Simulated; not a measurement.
# Cl8Li6Co, LDA: a self-consistent calculation at fixed positions

Program: an electronic-structure code (development build), plane waves with its own PAW datasets. The cell is a slab in vacuum. It was generated, and needn't be a real material.

## Input

Lengths are in Å, energies in eV and positions fractional. Keys for the starting density, mixing and convergence are left out.

```yaml
crystal:
  lattice:
    - [6.880276, 0.0, 0.0]
    - [3.566578, 6.304229, 0.0]
    - [0.0, 0.0, 21.56641606]
  atoms:
    - { symbol: Cl, position: [0.452509, 0.440548, 0.52658033] }
    - { symbol: Cl, position: [0.763501, 0.301646, 0.39413132] }
    - { symbol: Cl, position: [0.807369, 0.809497, 0.4005345] }
    - { symbol: Cl, position: [0.423532, 0.995799, 0.53879572] }
    - { symbol: Cl, position: [0.267629, 0.826622, 0.39958116] }
    - { symbol: Cl, position: [0.930972, 0.423414, 0.53382904] }
    - { symbol: Cl, position: [0.300664, 0.317295, 0.39762319] }
    - { symbol: Cl, position: [0.951332, 0.956232, 0.54004843] }
    - { symbol: Li, position: [0.108862, 0.117344, 0.46422663] }
    - { symbol: Li, position: [0.080091, 0.604812, 0.47074086] }
    - { symbol: Li, position: [0.789088, 0.747871, 0.59926614] }
    - { symbol: Li, position: [0.741795, 0.326685, 0.59940511] }
    - { symbol: Li, position: [0.625368, 0.128531, 0.4714656] }
    - { symbol: Li, position: [0.250548, 0.772521, 0.60586868] }
    - { symbol: Co, position: [0.312822, 0.274116, 0.59426179] }
kpoints:
  mp_grid: { grid: [3, 3, 1], shift: [0.0, 0.5, 0.0] }
magnetization:
  spin_polarized: false
scf:
  occupations: { method: fermi_dirac }
  lower_state_search: "off"
hamiltonian:
  pseudopotentials: { kind: paw }
  xc: lda
efield:
  axis: 3
  dipole_correction: true
basis:
  ecutwfc: 420
```

## Result

- Free energy: -14636.1357 eV per cell, -975.7424 eV per atom (its zero depends on the PAW datasets)
- Energy extrapolated to zero smearing: -14635.8271 eV per cell
- Valence electrons: 91
- k-points at the start of the run: 5
- Spin: not polarised

Electrons near each atom are the smooth valence density's integral over a sphere (radii in Å: Cl 1.28, Li 1.40, Co 1.39). The spheres may overlap, only waves up to 11 Å⁻¹ are summed, and the values aren't ionic charges.

| Atom | Electrons |
|---|---|
| Cl 1 | 6.20 |
| Cl 2 | 5.97 |
| Cl 3 | 6.02 |
| Cl 4 | 6.27 |
| Cl 5 | 5.98 |
| Cl 6 | 6.20 |
| Cl 7 | 6.04 |
| Cl 8 | 6.22 |
| Li 9 | 2.85 |
| Li 10 | 2.84 |
| Li 11 | 2.45 |
| Li 12 | 2.75 |
| Li 13 | 2.92 |
| Li 14 | 2.49 |
| Co 15 | 16.39 |

Long-wave Fourier components of the smooth valence density, as its integral over the cell times exp(-iG·r), in electrons:

| h k l | d, Å | Re | Im |
|---|---|---|---|
| 0 0 1 | 21.566 | -78.9 | 2.12 |
| 0 0 2 | 10.783 | 48.0 | -5.54 |
| 0 0 3 | 7.189 | -11.8 | 10.3 |
| 0 1 0 | 6.304 | -0.12 | -18.3 |
| 1 1 0 | 6.090 | -9.32 | 11.4 |
| 0 1 1 | 6.051 | 6.65 | 14.2 |
| 0 1 -1 | 6.051 | -7.00 | 17.3 |
| 1 0 0 | 5.988 | -3.05 | -13.3 |
| 1 1 1 | 5.861 | 5.57 | -16.7 |
| 1 1 -1 | 5.861 | 10.1 | -2.62 |
| 1 0 1 | 5.770 | 8.73 | 7.86 |
| 1 0 -1 | 5.770 | -4.31 | 14.5 |
| 0 1 2 | 5.442 | -10.6 | -6.53 |
| 0 1 -2 | 5.442 | 12.3 | -11.6 |

This state isn't known to be the ground state.
